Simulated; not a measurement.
# Mn5YbGaC, PBE: a self-consistent calculation at fixed positions

Program: an electronic-structure code (development build), plane waves with its own PAW datasets. The cell is a stack of two films. It was generated, and needn't be a real material.

## Input

Lengths are in Å, energies in eV and positions fractional. Keys for the starting density, mixing and convergence are left out.

```yaml
crystal:
  lattice:
    - [4.164227, -0.022045, -0.027288]
    - [-0.020957, 3.915755, -0.025002]
    - [-0.053582, -0.051642, 8.047887]
  atoms:
    - { symbol: Mn, position: [0.010764, 0.429185, 0.338045] }
    - { symbol: Mn, position: [0.004334, 0.390952, 0.062134] }
    - { symbol: Yb, position: [0.517603, 0.906438, 0.214313] }
    - { symbol: Ga, position: [0.845432, 0.244825, 0.589845] }
    - { symbol: Mn, position: [0.346998, 0.770114, 0.577675] }
    - { symbol: Mn, position: [0.837815, 0.738796, 0.829133] }
    - { symbol: Mn, position: [0.349893, 0.266986, 0.826762] }
    - { symbol: C, position: [0.336261, 0.74597, 0.820896] }
kpoints:
  mp_grid: { grid: [4, 5, 3], shift: [0.0, 0.5, 0.0] }
magnetization:
  spin_polarized: false
scf:
  occupations: { method: fermi_dirac, width: 0.0122 }
  lower_state_search: "off"
hamiltonian:
  pseudopotentials: { kind: paw }
  xc: pbe
basis:
  ecutwfc: 420
```

## Result

- Free energy: -37317.2344 eV per cell, -4664.6543 eV per atom (its zero depends on the PAW datasets)
- Energy extrapolated to zero smearing: -37317.2293 eV per cell
- Valence electrons: 116
- k-points at the start of the run: 31
- Spin: not polarised

Electrons near each atom are the smooth valence density's integral over a sphere (radii in Å: Mn 1.40, Yb 1.40, Ga 1.40, C 1.06). The spheres may overlap, only waves up to 11 Å⁻¹ are summed, and the values aren't ionic charges.

| Atom | Electrons |
|---|---|
| Mn 1 | 14.56 |
| Mn 2 | 14.50 |
| Yb 3 | 22.01 |
| Ga 4 | 12.09 |
| Mn 5 | 14.42 |
| Mn 6 | 14.62 |
| Mn 7 | 14.88 |
| C 8 | 3.92 |

Long-wave Fourier components of the smooth valence density, as its integral over the cell times exp(-iG·r), in electrons:

| h k l | d, Å | Re | Im |
|---|---|---|---|
| 0 0 1 | 8.047 | 2.75 | 2.16 |
| 1 0 0 | 4.164 | 1.97 | -2.42 |
| 0 0 2 | 4.023 | -18.1 | -2.98 |
| 0 1 0 | 3.915 | -4.81 | 2.16 |
| 1 0 -1 | 3.718 | -2.23 | 0.02 |
| 1 0 1 | 3.678 | 3.79 | 2.60 |
| 0 1 -1 | 3.539 | -2.29 | 1.23 |
| 0 1 1 | 3.503 | -1.59 | -5.56 |
| 1 0 -2 | 2.913 | 15.3 | -9.59 |
| 1 0 2 | 2.874 | 19.0 | 5.97 |
| 1 -1 0 | 2.868 | -29.6 | 22.0 |
| 1 1 0 | 2.837 | -30.9 | -18.2 |
| 0 1 -2 | 2.824 | -13.0 | 1.32 |
| 0 1 2 | 2.788 | -9.69 | -20.8 |

This state isn't known to be the ground state.
